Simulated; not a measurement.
# Cs2MoCl6, PBE: a self-consistent calculation at fixed positions

Program: an electronic-structure code (development build), plane waves with its own PAW datasets. The cell is strained, with displaced atoms. It was generated, and needn't be a real material.

## Input

Lengths are in Å, energies in eV and positions fractional. Keys for the starting density, mixing and convergence are left out.

```yaml
crystal:
  lattice:
    - [-0.084467, 5.126907, 5.122434]
    - [5.116258, -0.016062, 5.054029]
    - [5.129818, 5.072062, -0.029622]
  atoms:
    - { symbol: Cs, position: [0.253019, 0.249256, 0.251355] }
    - { symbol: Cs, position: [0.758366, 0.747057, 0.749702] }
    - { symbol: Mo, position: [0.00652, 0.989885, 0.996146] }
    - { symbol: Cl, position: [0.221009, 0.768282, 0.231267] }
    - { symbol: Cl, position: [0.216719, 0.775634, 0.771061] }
    - { symbol: Cl, position: [0.763119, 0.236577, 0.771177] }
    - { symbol: Cl, position: [0.768747, 0.229476, 0.225147] }
    - { symbol: Cl, position: [0.233066, 0.234086, 0.770718] }
    - { symbol: Cl, position: [0.775636, 0.760987, 0.223964] }
kpoints:
  mp_grid: { grid: [3, 3, 3], shift: [0.5, 0.5, 0.5] }
magnetization:
  spin_polarized: false
scf:
  occupations: { method: fermi_dirac }
  lower_state_search: "off"
hamiltonian:
  pseudopotentials: { kind: paw }
  xc: pbe
basis:
  ecutwfc: 420
```

## Result

- Free energy: -22787.2557 eV per cell, -2531.9173 eV per atom (its zero depends on the PAW datasets)
- Energy extrapolated to zero smearing: -22787.0871 eV per cell
- Valence electrons: 74
- k-points at the start of the run: 14
- Spin: not polarised

Electrons near each atom are the smooth valence density's integral over a sphere (radii in Å: Cs 1.40, Mo 1.40, Cl 1.28). The spheres may overlap, only waves up to 11 Å⁻¹ are summed, and the values aren't ionic charges.

| Atom | Electrons |
|---|---|
| Cs 1 | 6.69 |
| Cs 2 | 6.69 |
| Mo 3 | 12.74 |
| Cl 4 | 6.28 |
| Cl 5 | 6.29 |
| Cl 6 | 6.24 |
| Cl 7 | 6.24 |
| Cl 8 | 6.24 |
| Cl 9 | 6.26 |

Long-wave Fourier components of the smooth valence density, as the integral over the cell of the density times exp(-iG·r), in electrons:

| h k l | d, Å | Re | Im |
|---|---|---|---|
| 1 0 0 | 5.998 | 16.9 | -0.29 |
| 0 0 1 | 5.913 | 16.4 | 0.31 |
| 0 1 0 | 5.892 | 15.3 | 0.61 |
| 1 1 1 | 5.868 | 15.7 | 0.63 |
| 0 1 1 | 5.164 | 10.7 | 1.02 |
| 1 0 1 | 5.107 | 10.7 | 0.34 |
| 1 1 0 | 5.102 | 10.5 | 1.38 |
| 1 0 -1 | 3.664 | 9.23 | -0.27 |
| 1 -1 0 | 3.656 | 9.08 | -2.81 |
| 2 1 1 | 3.623 | 8.90 | -0.16 |
| 1 1 2 | 3.607 | 8.97 | -0.04 |
| 0 1 -1 | 3.596 | 8.74 | 0.32 |
| 1 2 1 | 3.595 | 8.64 | 0.58 |
| 1 -1 -1 | 3.138 | 6.63 | -1.24 |

This state isn't known to be the ground state.
